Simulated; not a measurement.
# O8S2Ni2, a composed functional: a self-consistent calculation at fixed positions

Program: an electronic-structure code (development build), plane waves with its own PAW datasets. The cell is strained, with displaced atoms. It was generated, and needn't be a real material.

## Input

Lengths are in Å, energies in eV and positions fractional. Keys for the starting density, mixing and convergence are left out.

```yaml
crystal:
  lattice:
    - [2.65441, 3.952573, -0.04]
    - [2.622999, -3.931925, 0.018973]
    - [0.025853, 0.047663, -6.390599]
  atoms:
    - { symbol: O, position: [0.262583, 0.766619, 0.954293] }
    - { symbol: O, position: [0.750679, 0.253095, 0.450922] }
    - { symbol: O, position: [0.737293, 0.239035, 0.042286] }
    - { symbol: O, position: [0.253656, 0.760267, 0.540467] }
    - { symbol: S, position: [0.356176, 0.63902, 0.750981] }
    - { symbol: S, position: [0.640835, 0.361407, 0.25124] }
    - { symbol: Ni, position: [0.999378, 0.998297, 0.002332] }
    - { symbol: Ni, position: [0.002836, 0.994227, 0.502731] }
    - { symbol: O, position: [0.745475, 0.786752, 0.749952] }
    - { symbol: O, position: [0.27919, 0.238014, 0.245793] }
    - { symbol: O, position: [0.775314, 0.743454, 0.253766] }
    - { symbol: O, position: [0.227199, 0.282904, 0.744186] }
kpoints:
  mp_grid: { grid: [4, 4, 3], shift: [0.0, 0.0, 0.0] }
magnetization:
  spin_polarized: false
scf:
  occupations: { method: fermi_dirac }
  lower_state_search: "off"
hamiltonian:
  pseudopotentials: { kind: paw }
  xc: { exchange: { pbe: 0.64, b88: 0.36 }, correlation: pbe }
basis:
  ecutwfc: 420
```

## Result

- Free energy: -18024.9846 eV per cell, -1502.0820 eV per atom (its zero depends on the PAW datasets)
- Energy extrapolated to zero smearing: -18024.8713 eV per cell
- Valence electrons: 96
- k-points at the start of the run: 26
- Spin: not polarised

Electrons near each atom are the smooth valence density's integral over a sphere (radii in Å: O 0.95, S 1.32, Ni 1.38). The spheres may overlap, only waves up to 11 Å⁻¹ are summed, and the values aren't ionic charges.

| Atom | Electrons |
|---|---|
| O 1 | 5.80 |
| O 2 | 5.80 |
| O 3 | 5.77 |
| O 4 | 5.73 |
| S 5 | 7.93 |
| S 6 | 8.08 |
| Ni 7 | 17.72 |
| Ni 8 | 17.78 |
| O 9 | 5.68 |
| O 10 | 5.78 |
| O 11 | 5.71 |
| O 12 | 5.81 |

Long-wave Fourier components of the smooth valence density, as its integral over the cell times exp(-iG·r), in electrons:

| h k l | d, Å | Re | Im |
|---|---|---|---|
| 0 0 1 | 6.390 | -0.19 | -0.14 |
| 1 0 0 | 4.401 | 25.8 | -0.16 |
| 0 1 0 | 4.370 | 27.5 | 0.70 |
| 1 -1 0 | 3.942 | 27.6 | -0.67 |
| 1 0 1 | 3.650 | 9.22 | 1.05 |
| 0 1 -1 | 3.610 | 10.4 | -0.69 |
| 0 1 1 | 3.604 | -9.10 | -0.37 |
| 1 0 -1 | 3.600 | -10.5 | -0.39 |
| 1 -1 1 | 3.377 | -10.2 | 0.67 |
| 1 -1 -1 | 3.333 | 9.80 | 0.80 |
| 0 0 2 | 3.195 | 20.0 | -0.58 |
| 1 1 0 | 2.639 | 28.5 | 1.89 |
| 1 0 2 | 2.604 | 25.6 | -1.10 |
| 0 1 -2 | 2.581 | 28.2 | 1.61 |

This state isn't known to be the ground state.
